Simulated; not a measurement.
# Zn5Eu, PBE: a self-consistent calculation at fixed positions

Program: an electronic-structure code (development build), plane waves with its own PAW datasets. The cell matches entry 1524047 of the Crystallography Open Database, at 1.006 times its volume per atom.

## Input

Lengths are in Å, energies in eV and positions fractional. Keys for the starting density, mixing and convergence are left out.

```yaml
crystal:
  lattice:
    - [2.723783, 4.717731, 0.0]
    - [-2.723783, 4.717731, 0.0]
    - [0.0, 0.0, 4.324388]
  atoms:
    - { symbol: Zn, position: [0.3333, 0.3334, 0.0] }
    - { symbol: Zn, position: [0.6666, 0.6667, 0.0] }
    - { symbol: Eu, position: [0.0, 0.0, 0.0] }
    - { symbol: Zn, position: [0.5, 0.5, 0.5] }
    - { symbol: Zn, position: [0.5, 0.0, 0.5] }
    - { symbol: Zn, position: [0.0, 0.5, 0.5] }
kpoints:
  mp_grid: { grid: [4, 4, 4], shift: [0.0, 0.0, 0.0] }
magnetization:
  spin_polarized: false
scf:
  occupations: { method: fermi_dirac }
  lower_state_search: "off"
hamiltonian:
  pseudopotentials: { kind: paw }
  xc: pbe
basis:
  ecutwfc: 420
```

## Result

- Free energy: -25356.6439 eV per cell, -4226.1073 eV per atom (its zero depends on the PAW datasets)
- Energy extrapolated to zero smearing: -25356.2054 eV per cell
- Valence electrons: 77
- k-points at the start of the run: 21
- Spin: not polarised

Electrons near each atom are the smooth valence density's integral over a sphere (radii in Å: Zn 1.40, Eu 1.40). The spheres may overlap, only waves up to 11 Å⁻¹ are summed, and the values aren't ionic charges.

| Atom | Electrons |
|---|---|
| Zn 1 | 11.40 |
| Zn 2 | 11.40 |
| Eu 3 | 14.68 |
| Zn 4 | 11.32 |
| Zn 5 | 11.32 |
| Zn 6 | 11.32 |

Long-wave Fourier components of the smooth valence density, as its integral over the cell times exp(-iG·r), in electrons:

| h k l | d, Å | Re | Im |
|---|---|---|---|
| 1 1 0 | 4.718 | -7.38 | 0.00 |
| 0 1 0 | 4.718 | -7.38 | 0.00 |
| 1 0 0 | 4.718 | -7.38 | 0.00 |
| 0 0 1 | 4.324 | 2.47 | 0.00 |
| 1 1 1 | 3.188 | 10.1 | 0.00 |
| 1 1 -1 | 3.188 | 10.1 | 0.00 |
| 0 1 1 | 3.188 | 10.1 | 0.00 |
| 0 1 -1 | 3.188 | 10.1 | 0.00 |
| 1 0 1 | 3.188 | 10.1 | 0.00 |
| 1 0 -1 | 3.188 | 10.1 | 0.00 |
| 1 2 0 | 2.724 | 16.7 | -0.01 |
| 2 1 0 | 2.724 | 16.7 | 0.01 |
| 1 -1 0 | 2.724 | 16.7 | 0.01 |
| 2 2 0 | 2.359 | 21.9 | 0.00 |

This state isn't known to be the ground state.
